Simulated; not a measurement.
# SeLa, PBE: a self-consistent calculation at fixed positions

Program: an electronic-structure code (development build), plane waves with its own PAW datasets. The cell is a known structure type with other elements put in, then strained and with its atoms displaced. It was generated, and needn't be a real material.

## Input

Lengths are in Å, energies in eV and positions fractional. Keys for the starting density, mixing and convergence are left out.

```yaml
crystal:
  lattice:
    - [-0.007039, 2.962093, 2.951946]
    - [2.948825, -0.003921, 2.948828]
    - [2.945068, 2.955219, -0.000165]
  atoms:
    - { symbol: Se, position: [0.481396, 0.507715, 0.500193] }
    - { symbol: La, position: [0.0037, 0.996858, 0.008166] }
kpoints:
  mp_grid: { grid: [5, 5, 5], shift: [0.5, 0.0, 0.0] }
magnetization:
  spin_polarized: false
scf:
  occupations: { method: cold, width: 0.0332 }
  lower_state_search: "off"
hamiltonian:
  pseudopotentials: { kind: paw }
  xc: pbe
basis:
  ecutwfc: 420
```

## Result

- Free energy: -11722.9993 eV per cell, -5861.4996 eV per atom (its zero depends on the PAW datasets)
- Energy extrapolated to zero smearing: -11722.9991 eV per cell
- Valence electrons: 27
- k-points at the start of the run: 63
- Spin: not polarised

Electrons near each atom are the smooth valence density's integral over a sphere (radii in Å: Se 1.40, La 1.40). The spheres may overlap, only waves up to 11 Å⁻¹ are summed, and the values aren't ionic charges.

| Atom | Electrons |
|---|---|
| Se 1 | 15.27 |
| La 2 | 8.32 |

Long-wave Fourier components of the smooth valence density, as its integral over the cell times exp(-iG·r), in electrons:

| h k l | d, Å | Re | Im |
|---|---|---|---|
| 1 0 0 | 3.417 | -6.82 | -1.50 |
| 0 1 0 | 3.413 | -6.90 | 0.67 |
| 0 0 1 | 3.407 | -6.92 | -0.24 |
| 1 1 1 | 3.406 | -6.89 | -1.07 |
| 1 0 1 | 2.961 | 14.7 | 0.96 |
| 1 1 0 | 2.950 | 14.7 | 0.72 |
| 0 1 1 | 2.950 | 14.7 | -0.66 |
| 1 -1 0 | 2.094 | 9.71 | 1.27 |
| 2 1 1 | 2.091 | 9.65 | 1.37 |
| 0 1 -1 | 2.089 | 9.76 | -0.27 |
| 1 0 -1 | 2.087 | 9.71 | 1.01 |
| 1 1 2 | 2.086 | 9.73 | 0.36 |
| 1 2 1 | 2.085 | 9.75 | 0.10 |
| 2 0 1 | 1.787 | -5.84 | -1.66 |

This state isn't known to be the ground state.
